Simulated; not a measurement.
# Si2Os2Nd, PBE: a self-consistent calculation at fixed positions

Program: an electronic-structure code (development build), plane waves with its own PAW datasets. The cell is strained, with displaced atoms. It was generated, and needn't be a real material.

## Input

Lengths are in Å, energies in eV and positions fractional. Keys for the starting density, mixing and convergence are left out.

```yaml
crystal:
  lattice:
    - [0.057865, 4.188775, -0.055291]
    - [4.137497, 0.057865, -0.067761]
    - [2.178067, 2.188912, -4.85441]
  atoms:
    - { symbol: Si, position: [0.354607, 0.390487, 0.245649] }
    - { symbol: Si, position: [0.644507, 0.635633, 0.72526] }
    - { symbol: Os, position: [0.7664, 0.236574, 0.511402] }
    - { symbol: Os, position: [0.214043, 0.765405, 0.51015] }
    - { symbol: Nd, position: [0.971184, 0.007574, 0.010274] }
kpoints:
  mp_grid: { grid: [5, 5, 4], shift: [0.5, 0.5, 0.0] }
magnetization:
  spin_polarized: false
scf:
  occupations: { method: fermi_dirac }
  lower_state_search: "off"
hamiltonian:
  pseudopotentials: { kind: paw }
  xc: pbe
basis:
  ecutwfc: 420
```

## Result

- Free energy: -31372.6443 eV per cell, -6274.5289 eV per atom (its zero depends on the PAW datasets)
- Energy extrapolated to zero smearing: -31372.3892 eV per cell
- Valence electrons: 54
- k-points at the start of the run: 51
- Spin: not polarised

Electrons near each atom are the smooth valence density's integral over a sphere (radii in Å: Si 1.40, Os 1.40, Nd 1.40). The spheres may overlap, only waves up to 11 Å⁻¹ are summed, and the values aren't ionic charges.

| Atom | Electrons |
|---|---|
| Si 1 | 4.07 |
| Si 2 | 4.52 |
| Os 3 | 15.27 |
| Os 4 | 15.26 |
| Nd 5 | 11.59 |

Long-wave Fourier components of the smooth valence density, as its integral over the cell times exp(-iG·r), in electrons:

| h k l | d, Å | Re | Im |
|---|---|---|---|
| 0 0 1 | 4.790 | -15.6 | 1.06 |
| 1 0 1 | 3.873 | 1.87 | 0.76 |
| 0 1 1 | 3.842 | 4.10 | -0.85 |
| 1 0 0 | 3.800 | 9.75 | 1.77 |
| 0 1 0 | 3.752 | 7.78 | -0.19 |
| 1 1 1 | 2.982 | -9.49 | 0.70 |
| 1 -1 0 | 2.903 | -8.97 | 0.43 |
| 1 1 2 | 2.581 | 20.4 | -1.18 |
| 1 0 2 | 2.572 | 8.76 | 0.24 |
| 0 1 2 | 2.568 | 7.42 | -0.99 |
| 1 0 -1 | 2.507 | 3.44 | 0.82 |
| 0 1 -1 | 2.488 | 4.37 | -0.15 |
| 1 -1 -1 | 2.488 | 18.3 | 3.29 |
| 1 1 0 | 2.485 | 19.1 | 1.45 |

This state isn't known to be the ground state.
